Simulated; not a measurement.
# O4Sc2Ag2, a composed functional: a self-consistent calculation at fixed positions

Program: an electronic-structure code (development build), plane waves with its own PAW datasets. The cell is a known structure type with other elements put in, at an estimated volume. It was generated, and needn't be a real material. It carries a charge of -2 e.

## Input

Lengths are in Å, energies in eV and positions fractional. Keys for the starting density, mixing and convergence are left out.

```yaml
crystal:
  lattice:
    - [6.135432, 0.0, 0.0]
    - [0.0, 2.935242, 0.0]
    - [-1.975436, 0.0, 6.041701]
  atoms:
    - { symbol: O, position: [0.2969, 0.504, 0.3561] }
    - { symbol: O, position: [0.7031, 0.004, 0.1439] }
    - { symbol: O, position: [0.7031, 0.496, 0.6439] }
    - { symbol: O, position: [0.2969, 0.996, 0.8561] }
    - { symbol: Sc, position: [0.5, 0.0, 0.5] }
    - { symbol: Sc, position: [0.5, 0.5, 0.0] }
    - { symbol: Ag, position: [0.0, 0.0, 0.0] }
    - { symbol: Ag, position: [0.0, 0.5, 0.5] }
kpoints:
  mp_grid: { grid: [2, 5, 2], shift: [0, 0, 0] }
magnetization:
  spin_polarized: false
scf:
  occupations: { method: methfessel_paxton, width: 0.1774 }
hamiltonian:
  pseudopotentials: { kind: paw }
  xc:
    exchange: pbe
    correlation: pbe
    exx: { coeff: 0.207, omega: 0.313 }
total_charge: -2
basis:
  ecutwfc: 420
```

## Result

The hybrid ran on the mesh above. Its free energy and density were then corrected to a 3×6×3 mesh, by adding the change that a PBE run showed between the two meshes.

- Free energy: -21706.8380 eV per cell, -2713.3548 eV per atom (its zero depends on the PAW datasets)
- Valence electrons: 86
- k-points at the start of the run: 12
- Spin: not polarised

Electrons near each atom are the smooth valence density's integral over a sphere (radii in Å: O 0.95, Sc 1.40, Ag 1.40). The spheres may overlap, only waves up to 11 Å⁻¹ are summed, and the values aren't ionic charges.

| Atom | Electrons |
|---|---|
| O 1 | 5.81 |
| O 2 | 5.81 |
| O 3 | 5.81 |
| O 4 | 5.81 |
| Sc 5 | 10.68 |
| Sc 6 | 10.68 |
| Ag 7 | 18.15 |
| Ag 8 | 18.15 |

Long-wave Fourier components of the smooth valence density, as the integral over the cell of the density times exp(-iG·r), in electrons:

| h k l | d, Å | Re | Im |
|---|---|---|---|
| 1 0 0 | 5.832 | 8.93 | 0.00 |
| 1 0 -2 | 3.105 | -3.17 | 0.00 |
| 0 0 2 | 3.021 | 34.0 | 0.00 |
| 2 0 0 | 2.916 | 22.5 | 0.00 |
| 0 1 1 | 2.640 | 21.9 | 0.00 |
| 0 1 -1 | 2.640 | 21.9 | 0.00 |
| 1 1 0 | 2.622 | 0.40 | 0.00 |
| 1 -1 0 | 2.622 | -0.40 | 0.00 |
| 1 1 -1 | 2.538 | 18.0 | 0.00 |
| 1 -1 -1 | 2.538 | 18.0 | 0.00 |
| 2 0 -2 | 2.527 | 45.1 | 0.00 |
| 1 0 2 | 2.396 | 25.8 | 0.00 |
| 1 1 1 | 2.291 | 37.8 | 0.00 |
| 1 -1 1 | 2.291 | 37.8 | 0.00 |

This state isn't known to be the ground state.
